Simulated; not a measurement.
# Ni4Nb4S4, PBEsol: a self-consistent calculation at fixed positions

Program: an electronic-structure code (development build), plane waves with its own PAW datasets. The cell is disordered. It was generated, and needn't be a real material.

## Input

Lengths are in Å, energies in eV and positions fractional. Keys for the starting density, mixing and convergence are left out.

```yaml
crystal:
  lattice:
    - [5.353038, 0.878917, -0.899864]
    - [-0.55211, 5.488602, 0.326683]
    - [-0.431474, 0.417213, 6.285886]
  atoms:
    - { symbol: Ni, position: [0.429153, 0.848884, 0.347685], spin: 2.0 }
    - { symbol: Ni, position: [0.18605, 0.400417, 0.491324], spin: 2.0 }
    - { symbol: Ni, position: [0.952294, 0.136571, 0.158181], spin: 2.0 }
    - { symbol: Ni, position: [0.843795, 0.829924, 0.906234], spin: 2.0 }
    - { symbol: Nb, position: [0.963718, 0.992714, 0.548583], spin: 1.0 }
    - { symbol: Nb, position: [0.381379, 0.998928, 0.929338], spin: 1.0 }
    - { symbol: Nb, position: [0.92235, 0.35618, 0.795878], spin: 1.0 }
    - { symbol: Nb, position: [0.301302, 0.504091, 0.105641], spin: 1.0 }
    - { symbol: S, position: [0.751392, 0.49149, 0.16396] }
    - { symbol: S, position: [0.018416, 0.742348, 0.264328] }
    - { symbol: S, position: [0.521958, 0.121429, 0.58184] }
    - { symbol: S, position: [0.77981, 0.611779, 0.467362] }
kpoints:
  mp_grid: { grid: [4, 4, 3], shift: [0.0, 0.0, 0.0] }
magnetization:
  spin_polarized: true
scf:
  occupations: { method: cold, width: 0.0439 }
hamiltonian:
  pseudopotentials: { kind: paw }
  xc: pbesol
basis:
  ecutwfc: 420
```

## Result

- Free energy: -44737.8157 eV per cell, -3728.1513 eV per atom (its zero depends on the PAW datasets)
- Energy extrapolated to zero smearing: -44737.8162 eV per cell
- Valence electrons: 148
- k-points at the start of the run: 26
- Spin: collinear, with every site's spin moment under 0.01 μB

Electrons near each atom are the smooth valence density's integral over a sphere (radii in Å: Ni 1.38, Nb 1.40, S 1.32). The spheres may overlap, only waves up to 11 Å⁻¹ are summed, and the values aren't ionic charges.

| Atom | Electrons |
|---|---|
| Ni 1 | 17.97 |
| Ni 2 | 17.96 |
| Ni 3 | 18.17 |
| Ni 4 | 17.88 |
| Nb 5 | 11.58 |
| Nb 6 | 11.24 |
| Nb 7 | 11.58 |
| Nb 8 | 11.47 |
| S 9 | 5.93 |
| S 10 | 6.27 |
| S 11 | 5.53 |
| S 12 | 6.13 |

Long-wave Fourier components of the smooth valence density, as its integral over the cell times exp(-iG·r), in electrons:

| h k l | d, Å | Re | Im |
|---|---|---|---|
| 0 0 1 | 6.095 | 0.94 | -15.1 |
| 0 1 0 | 5.459 | 13.8 | 2.39 |
| 1 0 0 | 5.347 | 25.6 | -4.28 |
| 1 0 -1 | 4.569 | 18.7 | 8.57 |
| 0 1 1 | 4.399 | 13.3 | 5.50 |
| 1 1 0 | 3.990 | -11.1 | -5.16 |
| 0 1 -1 | 3.799 | 4.49 | 3.35 |
| 1 -1 0 | 3.670 | 6.14 | 29.6 |
| 1 0 1 | 3.630 | -7.25 | 22.7 |
| 1 -1 -1 | 3.572 | -9.39 | -12.2 |
| 1 1 -1 | 3.439 | 21.0 | 17.2 |
| 1 1 1 | 3.245 | -4.02 | -12.6 |
| 0 0 2 | 3.047 | 14.4 | 9.83 |
| 1 0 -2 | 2.953 | 2.27 | 3.37 |

This state isn't known to be the ground state.
